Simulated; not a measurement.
# OF2I4, PBE: a self-consistent calculation at fixed positions

Program: an electronic-structure code (development build), plane waves with its own PAW datasets. The cell is a known structure type with other elements put in, at an estimated volume. It was generated, and needn't be a real material.

## Input

Lengths are in Å, energies in eV and positions fractional. Keys for the starting density, mixing and convergence are left out.

```yaml
crystal:
  lattice:
    - [0.0, 4.982922, 0.0]
    - [4.982922, 0.0, 0.0]
    - [2.491461, 2.491461, -8.215593]
  atoms:
    - { symbol: O, position: [0.0, 0.0, 0.0] }
    - { symbol: F, position: [0.3481, 0.3481, 0.3038] }
    - { symbol: F, position: [0.6519, 0.6519, 0.6962] }
    - { symbol: I, position: [0.1519, 0.1519, 0.6962] }
    - { symbol: I, position: [0.8481, 0.8481, 0.3038] }
    - { symbol: I, position: [0.5, 0.0, 0.0] }
    - { symbol: I, position: [0.0, 0.5, 0.0] }
kpoints:
  mp_grid: { grid: [4, 4, 3], shift: [0.0, 0.0, 0.0] }
magnetization:
  spin_polarized: false
scf:
  occupations: { method: fermi_dirac, width: 0.0185 }
  lower_state_search: "off"
hamiltonian:
  pseudopotentials: { kind: paw }
  xc: pbe
basis:
  ecutwfc: 420
```

## Result

- Free energy: -32225.8032 eV per cell, -4603.6862 eV per atom (its zero depends on the PAW datasets)
- Energy extrapolated to zero smearing: -32225.7948 eV per cell
- Valence electrons: 88
- k-points at the start of the run: 17
- Spin: not polarised

Electrons near each atom are the smooth valence density's integral over a sphere (radii in Å: O 0.95, F 0.96, I 1.40). The spheres may overlap, only waves up to 11 Å⁻¹ are summed, and the values aren't ionic charges.

| Atom | Electrons |
|---|---|
| O 1 | 5.41 |
| F 2 | 6.50 |
| F 3 | 6.50 |
| I 4 | 14.78 |
| I 5 | 14.78 |
| I 6 | 14.80 |
| I 7 | 14.80 |

Long-wave Fourier components of the smooth valence density, as its integral over the cell times exp(-iG·r), in electrons:

| h k l | d, Å | Re | Im |
|---|---|---|---|
| 0 0 1 | 8.216 | 21.9 | 0.00 |
| 0 1 0 | 4.769 | 13.1 | 0.00 |
| 0 1 1 | 4.769 | 13.1 | 0.00 |
| 1 0 0 | 4.769 | 13.1 | 0.00 |
| 1 0 1 | 4.769 | 13.1 | 0.00 |
| 0 0 2 | 4.108 | 0.38 | 0.00 |
| 0 1 2 | 3.686 | -5.99 | 0.00 |
| 0 1 -1 | 3.686 | -5.99 | 0.00 |
| 1 0 2 | 3.686 | -5.99 | 0.00 |
| 1 0 -1 | 3.686 | -5.99 | 0.00 |
| 1 1 1 | 3.523 | 16.5 | 0.00 |
| 1 -1 0 | 3.523 | 16.5 | 0.00 |
| 1 1 0 | 3.238 | -27.5 | 0.00 |
| 1 1 2 | 3.238 | -27.5 | 0.00 |

This state isn't known to be the ground state.
